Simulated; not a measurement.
# CoSiFe2S4, r2SCAN +U: a self-consistent calculation at fixed positions

Program: an electronic-structure code (development build), plane waves with its own PAW datasets. The cell is a known structure type with other elements put in, at an estimated volume. It was generated, and needn't be a real material.

## Input

Lengths are in Å, energies in eV and positions fractional. Keys for the starting density, mixing and convergence are left out.

```yaml
crystal:
  lattice:
    - [0.0, 5.24133155, 0.0]
    - [5.24133155, 0.0, 0.0]
    - [2.62066578, 2.62066578, -5.13539723]
  atoms:
    - { symbol: Co, position: [0.0, 0.0, 0.0] }
    - { symbol: Si, position: [0.5, 0.5, 0.0] }
    - { symbol: Fe, position: [0.75, 0.25, 0.5] }
    - { symbol: Fe, position: [0.25, 0.75, 0.5] }
    - { symbol: S, position: [0.3931, 0.3931, 0.7534] }
    - { symbol: S, position: [0.6069, 0.1465, 0.2466] }
    - { symbol: S, position: [0.8535, 0.8535, 0.7534] }
    - { symbol: S, position: [0.1465, 0.6069, 0.2466] }
kpoints:
  mp_grid: { grid: [4, 4, 4], shift: [0.0, 0.0, 0.0] }
magnetization:
  spin_polarized: true
scf:
  occupations: { method: fermi_dirac }
hamiltonian:
  pseudopotentials: { kind: paw }
  xc: r2scan
  hubbard:
    projectors: all-electron-ortho-atomic
    sites:
      - { species: Co, l: d, u_eff: 4.21 }
      - { species: Fe, l: d, u_eff: 4.62 }
basis:
  ecutwfc: 500
```

## Result

- Free energy: -18365.4722 eV per cell, -2295.6840 eV per atom (its zero depends on the PAW datasets)
- Energy extrapolated to zero smearing: -18365.4721 eV per cell
- Valence electrons: 77
- k-points at the start of the run: 36 (the crystal's symmetry wasn't imposed)
- Spin: collinear
- Total spin moment of the cell: about 3.0 μB

Electrons near each atom are the smooth valence density's integral over a sphere (radii in Å: Co 1.39, Si 1.40, Fe 1.40, S 1.32). The spheres may overlap, only waves up to 11 Å⁻¹ are summed, and the values aren't ionic charges. The spin moments are the program's own, from other spheres that don't overlap.

| Atom | Electrons | Spin moment, μB |
|---|---|---|
| Co 1 | 16.47 | 1.84 |
| Si 2 | 4.14 | 0.01 |
| Fe 3 | 15.86 | -2.53 |
| Fe 4 | 15.61 | 3.38 |
| S 5 | 5.71 | 0.02 |
| S 6 | 5.71 | 0.02 |
| S 7 | 5.71 | 0.02 |
| S 8 | 5.71 | 0.02 |

Long-wave Fourier components of the smooth valence density, as its integral over the cell times exp(-iG·r), in electrons:

| h k l | d, Å | Re | Im |
|---|---|---|---|
| 0 0 1 | 5.135 | -9.98 | -0.03 |
| 0 1 1 | 4.669 | 11.1 | 0.20 |
| 1 0 1 | 4.669 | 11.1 | -0.19 |
| 0 1 0 | 4.669 | 11.1 | -0.14 |
| 1 0 0 | 4.669 | 11.1 | 0.22 |
| 1 1 1 | 3.706 | -9.64 | 0.04 |
| 1 -1 0 | 3.706 | -9.60 | -0.01 |
| 1 1 2 | 3.005 | 36.4 | -10.5 |
| 1 -1 1 | 3.005 | 36.4 | 10.5 |
| 1 -1 -1 | 3.005 | 36.4 | -10.5 |
| 1 1 0 | 3.005 | 36.4 | 10.6 |
| 0 1 2 | 2.866 | 12.5 | -0.17 |
| 1 0 2 | 2.866 | 12.5 | 0.12 |
| 0 1 -1 | 2.866 | 12.4 | 0.19 |

This state isn't known to be the ground state.
